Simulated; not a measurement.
# Ge2Y2Mn2, PBE: a self-consistent calculation at fixed positions

Program: an electronic-structure code (development build), plane waves with its own PAW datasets. The cell is a known structure type with other elements put in, then strained and with its atoms displaced. It was generated, and needn't be a real material.

## Input

Lengths are in Å, energies in eV and positions fractional. Keys for the starting density, mixing and convergence are left out.

```yaml
crystal:
  lattice:
    - [4.305015, 0.01285, -0.036093]
    - [-2.141379, 3.626396, -0.033245]
    - [-0.063516, -0.104227, 7.536205]
  atoms:
    - { symbol: Ge, position: [0.329597, 0.664402, 0.76928] }
    - { symbol: Ge, position: [0.66207, 0.340847, 0.277387] }
    - { symbol: "Y", position: [0.999171, 0.005014, 0.002389] }
    - { symbol: "Y", position: [0.998691, 0.001875, 0.496979] }
    - { symbol: Mn, position: [0.31432, 0.65609, 0.231674] }
    - { symbol: Mn, position: [0.664383, 0.327955, 0.732592] }
kpoints:
  mp_grid: { grid: [5, 5, 3], shift: [0.5, 0.5, 0.0] }
magnetization:
  spin_polarized: false
scf:
  occupations: { method: gaussian, width: 0.0291 }
  lower_state_search: "off"
hamiltonian:
  pseudopotentials: { kind: paw }
  xc: pbe
basis:
  ecutwfc: 420
```

## Result

- Free energy: -24085.8453 eV per cell, -4014.3076 eV per atom (its zero depends on the PAW datasets)
- Energy extrapolated to zero smearing: -24085.8438 eV per cell
- Valence electrons: 80
- k-points at the start of the run: 38
- Spin: not polarised

Electrons near each atom are the smooth valence density's integral over a sphere (radii in Å: Ge 1.40, Y 1.40, Mn 1.40). The spheres may overlap, only waves up to 11 Å⁻¹ are summed, and the values aren't ionic charges.

| Atom | Electrons |
|---|---|
| Ge 1 | 13.15 |
| Ge 2 | 13.17 |
| Y 3 | 8.91 |
| Y 4 | 8.92 |
| Mn 5 | 14.58 |
| Mn 6 | 14.56 |

Long-wave Fourier components of the smooth valence density, as the integral over the cell of the density times exp(-iG·r), in electrons:

| h k l | d, Å | Re | Im |
|---|---|---|---|
| 0 0 1 | 7.533 | -0.58 | -0.22 |
| 0 0 2 | 3.767 | -30.6 | 1.12 |
| 1 0 0 | 3.712 | -8.41 | -0.92 |
| 1 -1 0 | 3.694 | -9.58 | -0.27 |
| 0 1 0 | 3.632 | -10.4 | -0.70 |
| 1 0 -1 | 3.368 | 2.52 | -3.74 |
| 1 -1 -1 | 3.317 | -0.73 | 5.55 |
| 1 -1 1 | 3.316 | 0.84 | 4.16 |
| 0 1 -1 | 3.308 | -1.45 | 3.54 |
| 1 0 1 | 3.293 | -1.59 | -5.90 |
| 0 1 1 | 3.236 | 1.75 | 5.48 |
| 1 0 -2 | 2.683 | 27.2 | 1.73 |
| 0 1 -2 | 2.652 | 26.9 | 0.44 |
| 1 -1 -2 | 2.638 | 25.9 | 0.63 |

This state isn't known to be the ground state. Spin polarisation was switched off, and a magnetic state may lie much lower.
